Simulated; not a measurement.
# Tl2Si2Ce2, PBE: a self-consistent calculation at fixed positions

Program: an electronic-structure code (development build), plane waves with its own PAW datasets. The cell is a known structure type with other elements put in, then strained and with its atoms displaced. It was generated, and needn't be a real material.

## Input

Lengths are in Å, energies in eV and positions fractional. Keys for the starting density, mixing and convergence are left out.

```yaml
crystal:
  lattice:
    - [4.658547, 0.009352, -1.3e-05]
    - [-2.321175, 4.041231, -0.00822]
    - [-2.5e-05, -0.017908, 8.802709]
  atoms:
    - { symbol: Tl, position: [0.376415, 0.729017, 0.744051] }
    - { symbol: Tl, position: [0.661205, 0.331711, 0.2442] }
    - { symbol: Si, position: [0.298256, 0.701693, 0.232518] }
    - { symbol: Si, position: [0.715798, 0.375315, 0.765971] }
    - { symbol: Ce, position: [0.993651, 0.995941, 0.978137] }
    - { symbol: Ce, position: [0.011727, 0.949149, 0.510553] }
kpoints:
  mp_grid: { grid: [5, 5, 2], shift: [0.5, 0.0, 0.5] }
magnetization:
  spin_polarized: false
scf:
  occupations: { method: fermi_dirac }
  lower_state_search: "off"
hamiltonian:
  pseudopotentials: { kind: paw }
  xc: pbe
basis:
  ecutwfc: 420
```

## Result

- Free energy: -37311.3961 eV per cell, -6218.5660 eV per atom (its zero depends on the PAW datasets)
- Energy extrapolated to zero smearing: -37311.1061 eV per cell
- Valence electrons: 58
- k-points at the start of the run: 25
- Spin: not polarised

Electrons near each atom are the smooth valence density's integral over a sphere (radii in Å: Tl 1.40, Si 1.40, Ce 1.40). The spheres may overlap, only waves up to 11 Å⁻¹ are summed, and the values aren't ionic charges.

| Atom | Electrons |
|---|---|
| Tl 1 | 11.51 |
| Tl 2 | 11.45 |
| Si 3 | 3.16 |
| Si 4 | 3.20 |
| Ce 5 | 9.26 |
| Ce 6 | 9.25 |

Long-wave Fourier components of the smooth valence density, as its integral over the cell times exp(-iG·r), in electrons:

| h k l | d, Å | Re | Im |
|---|---|---|---|
| 0 0 1 | 8.803 | 0.65 | 2.17 |
| 0 0 2 | 4.401 | -8.79 | -0.40 |
| 0 1 0 | 4.046 | 5.50 | 3.98 |
| 1 0 0 | 4.044 | 1.28 | 1.15 |
| 1 -1 0 | 4.030 | 0.48 | -3.81 |
| 0 1 -1 | 3.682 | 12.9 | -5.83 |
| 1 0 -1 | 3.678 | -9.62 | 1.29 |
| 1 0 1 | 3.672 | 9.53 | 1.05 |
| 0 1 1 | 3.671 | -12.9 | 1.23 |
| 1 -1 1 | 3.667 | -11.2 | 2.57 |
| 1 -1 -1 | 3.662 | 11.7 | 1.18 |
| 0 1 -2 | 2.985 | 13.2 | -0.45 |
| 1 0 -2 | 2.981 | 18.1 | -2.48 |
| 1 -1 2 | 2.975 | 17.1 | 0.48 |

This state isn't known to be the ground state.
